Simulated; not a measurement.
# NiHLa, r2SCAN: a self-consistent calculation at fixed positions

Program: an electronic-structure code (development build), plane waves with its own PAW datasets. The cell is a known structure type with other elements put in, at an estimated volume. It was generated, and needn't be a real material.

## Input

Lengths are in Å, energies in eV and positions fractional. Keys for the starting density, mixing and convergence are left out.

```yaml
crystal:
  lattice:
    - [2.233379, 3.868321, 0.0]
    - [-2.233379, 3.868321, 0.0]
    - [0.0, 0.0, 4.207643]
  atoms:
    - { symbol: Ni, position: [0.6667, 0.6666, 0.0] }
    - { symbol: H, position: [0.6667, 0.6666, 0.5] }
    - { symbol: La, position: [0.0, 0.0, 0.5] }
kpoints:
  mp_grid: { grid: [5, 5, 4], shift: [0.0, 0.0, 0.0] }
magnetization:
  spin_polarized: false
scf:
  occupations: { method: fermi_dirac, width: 0.0151 }
  lower_state_search: "off"
hamiltonian:
  pseudopotentials: { kind: paw }
  xc: r2scan
basis:
  ecutwfc: 500
```

## Result

- Free energy: -12125.5216 eV per cell, -4041.8405 eV per atom (its zero depends on the PAW datasets)
- Energy extrapolated to zero smearing: -12125.5211 eV per cell
- Valence electrons: 30
- k-points at the start of the run: 27
- Spin: not polarised

Electrons near each atom are the smooth valence density's integral over a sphere (radii in Å: Ni 1.38, H 0.66, La 1.40). The spheres may overlap, only waves up to 11 Å⁻¹ are summed, and the values aren't ionic charges.

| Atom | Electrons |
|---|---|
| Ni 1 | 17.24 |
| H 2 | 0.61 |
| La 3 | 8.07 |

Long-wave Fourier components of the smooth valence density, as its integral over the cell times exp(-iG·r), in electrons:

| h k l | d, Å | Re | Im |
|---|---|---|---|
| 0 0 1 | 4.208 | 8.70 | 0.00 |
| 0 1 0 | 3.868 | -2.35 | 13.8 |
| 1 0 0 | 3.868 | -2.34 | 13.8 |
| 1 1 0 | 3.868 | -2.34 | -13.8 |
| 0 1 1 | 2.848 | -9.95 | 10.8 |
| 0 1 -1 | 2.848 | -9.95 | 10.8 |
| 1 0 1 | 2.848 | -9.94 | 10.8 |
| 1 0 -1 | 2.848 | -9.94 | 10.8 |
| 1 1 1 | 2.848 | -9.94 | -10.8 |
| 1 1 -1 | 2.848 | -9.94 | -10.8 |
| 1 2 0 | 2.233 | 14.1 | 0.01 |
| 1 -1 0 | 2.233 | 14.1 | -0.01 |
| 2 1 0 | 2.233 | 14.1 | 0.00 |
| 0 0 2 | 2.104 | 13.1 | 0.00 |

This state isn't known to be the ground state.
